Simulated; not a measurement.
# N2C4H10, LDA: a self-consistent calculation at fixed positions

Program: an electronic-structure code (development build), plane waves with its own PAW datasets. The system is an isolated atom, molecule or cluster in a periodic box.

## Input

Lengths are in Å, energies in eV and positions fractional. Keys for the starting density, mixing and convergence are left out.

```yaml
crystal:
  lattice:
    - [13.953822, 0.0, 0.0]
    - [0.0, 13.488734, 0.0]
    - [0.0, 0.0, 15.655331]
  atoms:
    - { symbol: "N", position: [0.432447038, 0.611825554, 0.373024286] }
    - { symbol: C, position: [0.507295808, 0.581275232, 0.442555065] }
    - { symbol: C, position: [0.49113068, 0.494889831, 0.481237335] }
    - { symbol: C, position: [0.565669224, 0.460836317, 0.551699794] }
    - { symbol: "N", position: [0.405678662, 0.432204498, 0.46920157] }
    - { symbol: C, position: [0.569851898, 0.535911274, 0.617045171] }
    - { symbol: H, position: [0.434589111, 0.555737854, 0.326649767] }
    - { symbol: H, position: [0.366480953, 0.60485453, 0.403622778] }
    - { symbol: H, position: [0.568050094, 0.620882876, 0.44260556] }
    - { symbol: H, position: [0.633519047, 0.454283704, 0.516896287] }
    - { symbol: H, position: [0.5406148, 0.392278513, 0.575838539] }
    - { symbol: H, position: [0.388564041, 0.399870425, 0.523466396] }
    - { symbol: H, position: [0.425654151, 0.379117124, 0.431455908] }
    - { symbol: H, position: [0.497447742, 0.562360381, 0.634817486] }
    - { symbol: H, position: [0.605978578, 0.505577414, 0.673350233] }
    - { symbol: H, position: [0.613361063, 0.596920804, 0.598177603] }
kpoints:
  mp_grid: { grid: [1, 1, 1], shift: [0.0, 0.0, 0.0] }
magnetization:
  spin_polarized: false
scf:
  occupations: { method: gaussian, width: 0.064 }
  lower_state_search: "off"
hamiltonian:
  pseudopotentials: { kind: paw }
  xc: lda
basis:
  ecutwfc: 420
```

## Result

- Free energy: -1875.1906 eV per cell, -117.1994 eV per atom (its zero depends on the PAW datasets)
- Energy extrapolated to zero smearing: -1875.1906 eV per cell
- Valence electrons: 36
- k-points at the start of the run: 1
- Spin: not polarised

Electrons near each atom are the smooth valence density's integral over a sphere (radii in Å: N 1.02, C 1.06, H 0.66). The spheres may overlap, only waves up to 11 Å⁻¹ are summed, and the values aren't ionic charges.

| Atom | Electrons |
|---|---|
| N 1 | 5.27 |
| C 2 | 4.62 |
| C 3 | 4.62 |
| C 4 | 4.74 |
| N 5 | 5.51 |
| C 6 | 4.76 |
| H 7 | 0.90 |
| H 8 | 0.91 |
| H 9 | 0.97 |
| H 10 | 0.86 |
| H 11 | 0.91 |
| H 12 | 1.02 |
| H 13 | 1.05 |
| H 14 | 0.84 |
| H 15 | 0.86 |
| H 16 | 0.90 |

Long-wave Fourier components of the smooth valence density, as its integral over the cell times exp(-iG·r), in electrons:

| h k l | d, Å | Re | Im |
|---|---|---|---|
| 0 0 1 | 15.655 | -30.2 | -1.85 |
| 1 0 0 | 13.954 | -31.6 | -1.21 |
| 0 1 0 | 13.489 | -31.3 | 3.48 |
| 1 0 1 | 10.417 | 21.2 | 2.91 |
| 1 0 -1 | 10.417 | 31.9 | -0.58 |
| 0 1 1 | 10.219 | 29.0 | -1.02 |
| 0 1 -1 | 10.219 | 23.7 | -2.38 |
| 1 1 0 | 9.698 | 27.3 | -2.89 |
| 1 -1 0 | 9.698 | 27.7 | 3.85 |
| 1 1 1 | 8.245 | -20.5 | -0.65 |
| 1 1 -1 | 8.245 | -24.7 | 3.03 |
| 1 -1 1 | 8.245 | -16.7 | -1.98 |
| 1 -1 -1 | 8.245 | -30.7 | -2.82 |
| 0 0 2 | 7.828 | 16.9 | 3.14 |

This state isn't known to be the ground state.
